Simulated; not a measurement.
# Zn2Se2, a composed functional: a self-consistent calculation at fixed positions

Program: an electronic-structure code (development build), plane waves with its own PAW datasets. The cell matches entry 9008879 of the Crystallography Open Database, at 1.046 times its volume per atom.

## Input

Lengths are in Å, energies in eV and positions fractional. Keys for the starting density, mixing and convergence are left out.

```yaml
crystal:
  lattice:
    - [2.019721, 3.498258, 0.0]
    - [-2.019721, 3.498258, 0.0]
    - [0.0, 0.0, 6.627527]
  atoms:
    - { symbol: Zn, position: [0.33333, 0.33334, 0.0] }
    - { symbol: Zn, position: [0.66666, 0.66667, 0.5] }
    - { symbol: Se, position: [0.33333, 0.33334, 0.385] }
    - { symbol: Se, position: [0.66666, 0.66667, 0.885] }
kpoints:
  mp_grid: { grid: [3, 3, 2], shift: [0, 0, 0] }
magnetization:
  spin_polarized: false
scf:
  occupations: { method: fermi_dirac }
hamiltonian:
  pseudopotentials: { kind: paw }
  xc: { exchange: pbe, correlation: pbe, exx: { coeff: 0.156 } }
basis:
  ecutwfc: 420
```

## Result

The hybrid ran on the mesh above. Its free energy and density were then corrected to a 5×5×3 mesh, by adding the change that a PBE run showed between the two meshes.

- Free energy: -17581.0463 eV per cell, -4395.2616 eV per atom (its zero depends on the PAW datasets)
- Valence electrons: 56
- k-points at the start of the run: 6
- Spin: not polarised

Electrons near each atom are the smooth valence density's integral over a sphere (radii in Å: Zn 1.40, Se 1.40). The spheres may overlap, only waves up to 11 Å⁻¹ are summed, and the values aren't ionic charges.

| Atom | Electrons |
|---|---|
| Zn 1 | 11.24 |
| Zn 2 | 11.24 |
| Se 3 | 15.12 |
| Se 4 | 15.12 |

Long-wave Fourier components of the smooth valence density, as its integral over the cell times exp(-iG·r), in electrons:

| h k l | d, Å | Re | Im |
|---|---|---|---|
| 0 1 0 | 3.498 | -21.0 | 0.00 |
| 1 0 0 | 3.498 | -21.0 | 0.00 |
| 1 1 0 | 3.498 | -21.0 | 0.00 |
| 0 0 2 | 3.314 | 20.6 | 23.0 |
| 0 1 1 | 3.094 | -12.7 | -0.35 |
| 0 1 -1 | 3.094 | 12.7 | -0.35 |
| 1 0 1 | 3.094 | -12.7 | -0.35 |
| 1 0 -1 | 3.094 | 12.7 | -0.35 |
| 1 1 1 | 3.094 | 12.7 | 0.35 |
| 1 1 -1 | 3.094 | -12.7 | 0.35 |
| 0 1 2 | 2.406 | -8.54 | -9.15 |
| 0 1 -2 | 2.406 | -8.54 | 9.15 |
| 1 0 2 | 2.406 | -8.54 | -9.15 |
| 1 0 -2 | 2.406 | -8.54 | 9.15 |

This state isn't known to be the ground state.
